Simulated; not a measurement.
# Zn2NiAs2Te8, r2SCAN: a self-consistent calculation at fixed positions

Program: an electronic-structure code (development build), plane waves with its own PAW datasets. The cell is a known structure type with other elements put in, then strained and with its atoms displaced. It was generated, and needn't be a real material.

## Input

Lengths are in Å, energies in eV and positions fractional. Keys for the starting density, mixing and convergence are left out.

```yaml
crystal:
  lattice:
    - [7.006127, -0.006188, 0.026368]
    - [0.639929, 9.210567, 0.006151]
    - [-2.765933, -2.405554, 6.207009]
  atoms:
    - { symbol: Zn, position: [0.261989, 0.217289, 0.77441] }
    - { symbol: Zn, position: [0.787948, 0.846697, 0.286054] }
    - { symbol: Ni, position: [0.479522, 0.495552, 0.462939] }
    - { symbol: As, position: [0.871494, 0.236505, 0.139711] }
    - { symbol: As, position: [0.140272, 0.737086, 0.847564] }
    - { symbol: Te, position: [0.187841, 0.335439, 0.097408] }
    - { symbol: Te, position: [0.798871, 0.708101, 0.852375] }
    - { symbol: Te, position: [0.896326, 0.130153, 0.388419] }
    - { symbol: Te, position: [0.075641, 0.903244, 0.665074] }
    - { symbol: Te, position: [0.622462, 0.13985, 0.822604] }
    - { symbol: Te, position: [0.349083, 0.845943, 0.223515] }
    - { symbol: Te, position: [0.697767, 0.5015, 0.280491] }
    - { symbol: Te, position: [0.253288, 0.487373, 0.691971] }
kpoints:
  mp_grid: { grid: [3, 2, 3], shift: [0.5, 0.5, 0.5] }
magnetization:
  spin_polarized: false
scf:
  occupations: { method: gaussian, width: 0.0121 }
  lower_state_search: "off"
hamiltonian:
  pseudopotentials: { kind: paw }
  xc: r2scan
basis:
  ecutwfc: 500
```

## Result

- Free energy: -78178.7193 eV per cell, -6013.7476 eV per atom (its zero depends on the PAW datasets)
- Energy extrapolated to zero smearing: -78178.7190 eV per cell
- Valence electrons: 200
- k-points at the start of the run: 9
- Spin: not polarised

Electrons near each atom are the smooth valence density's integral over a sphere (radii in Å: Zn 1.40, Ni 1.38, As 1.40, Te 1.40). The spheres may overlap, only waves up to 11 Å⁻¹ are summed, and the values aren't ionic charges.

| Atom | Electrons |
|---|---|
| Zn 1 | 11.36 |
| Zn 2 | 11.12 |
| Ni 3 | 17.43 |
| As 4 | 14.67 |
| As 5 | 14.70 |
| Te 6 | 14.17 |
| Te 7 | 14.12 |
| Te 8 | 14.32 |
| Te 9 | 14.35 |
| Te 10 | 14.42 |
| Te 11 | 14.14 |
| Te 12 | 14.10 |
| Te 13 | 14.22 |

Long-wave Fourier components of the smooth valence density, as its integral over the cell times exp(-iG·r), in electrons:

| h k l | d, Å | Re | Im |
|---|---|---|---|
| 0 1 0 | 8.591 | -9.35 | -3.25 |
| 1 0 0 | 6.460 | 13.0 | -2.95 |
| 0 0 1 | 6.218 | 2.06 | 1.16 |
| 0 1 -1 | 6.213 | 18.0 | -8.50 |
| 1 0 -1 | 5.697 | -20.9 | -9.71 |
| 1 1 -1 | 5.448 | 16.4 | 15.6 |
| 1 -1 0 | 5.370 | 22.7 | 9.11 |
| 1 1 0 | 4.978 | 26.2 | 13.1 |
| 0 1 1 | 4.347 | -2.30 | -0.53 |
| 0 2 -1 | 4.342 | -76.8 | 7.59 |
| 0 2 0 | 4.295 | -15.7 | 7.12 |
| 1 -1 -1 | 4.263 | -51.9 | -4.60 |
| 1 2 -1 | 3.963 | 21.7 | 0.10 |
| 1 -1 1 | 3.891 | -1.10 | -2.10 |

This state isn't known to be the ground state.
